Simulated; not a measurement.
# Br6Ni2, PBE: a self-consistent calculation at fixed positions

Program: an electronic-structure code (development build), plane waves with its own PAW datasets. The cell is a known structure type with other elements put in, then strained and with its atoms displaced. It was generated, and needn't be a real material.

## Input

Lengths are in Å, energies in eV and positions fractional. Keys for the starting density, mixing and convergence are left out.

```yaml
crystal:
  lattice:
    - [6.523032, -0.019561, 0.014303]
    - [-3.278456, 5.672836, 0.029059]
    - [0.0132, 0.03859, 6.049703]
  atoms:
    - { symbol: Br, position: [0.308341, 0.000805, 0.24132] }
    - { symbol: Br, position: [0.314588, 0.32235, 0.754079] }
    - { symbol: Br, position: [0.008494, 0.317244, 0.247832] }
    - { symbol: Br, position: [0.689282, 0.008406, 0.749091] }
    - { symbol: Br, position: [0.695358, 0.68915, 0.266855] }
    - { symbol: Br, position: [0.992711, 0.686817, 0.74363] }
    - { symbol: Ni, position: [0.994158, 0.994566, 0.998964] }
    - { symbol: Ni, position: [0.020038, 0.011448, 0.505455] }
kpoints:
  mp_grid: { grid: [3, 3, 3], shift: [0.5, 0.0, 0.0] }
magnetization:
  spin_polarized: false
scf:
  occupations: { method: fermi_dirac }
  lower_state_search: "off"
hamiltonian:
  pseudopotentials: { kind: paw }
  xc: pbe
basis:
  ecutwfc: 420
```

## Result

- Free energy: -28380.1788 eV per cell, -3547.5224 eV per atom (its zero depends on the PAW datasets)
- Energy extrapolated to zero smearing: -28380.0085 eV per cell
- Valence electrons: 78
- k-points at the start of the run: 14
- Spin: not polarised

Electrons near each atom are the smooth valence density's integral over a sphere (radii in Å: Br 1.40, Ni 1.38). The spheres may overlap, only waves up to 11 Å⁻¹ are summed, and the values aren't ionic charges.

| Atom | Electrons |
|---|---|
| Br 1 | 5.98 |
| Br 2 | 5.97 |
| Br 3 | 5.96 |
| Br 4 | 5.96 |
| Br 5 | 5.96 |
| Br 6 | 5.98 |
| Ni 7 | 17.33 |
| Ni 8 | 17.36 |

Long-wave Fourier components of the smooth valence density, as its integral over the cell times exp(-iG·r), in electrons:

| h k l | d, Å | Re | Im |
|---|---|---|---|
| 0 0 1 | 6.049 | -0.31 | 0.70 |
| 1 -1 0 | 5.667 | 35.4 | -0.96 |
| 0 1 0 | 5.663 | 34.7 | -0.72 |
| 1 0 0 | 5.638 | 35.4 | -1.39 |
| 0 1 1 | 4.161 | 0.61 | 1.30 |
| 1 0 1 | 4.145 | -0.35 | 1.96 |
| 1 -1 -1 | 4.141 | -0.12 | 0.43 |
| 1 -1 1 | 4.130 | -0.57 | 1.27 |
| 0 1 -1 | 4.108 | 0.23 | 0.43 |
| 1 0 -1 | 4.104 | 0.42 | 1.39 |
| 1 -2 0 | 3.276 | 17.9 | -0.57 |
| 2 -1 0 | 3.261 | 19.1 | -2.13 |
| 1 1 0 | 3.259 | 18.1 | -1.34 |
| 0 0 2 | 3.025 | 9.88 | -0.66 |

This state isn't known to be the ground state.
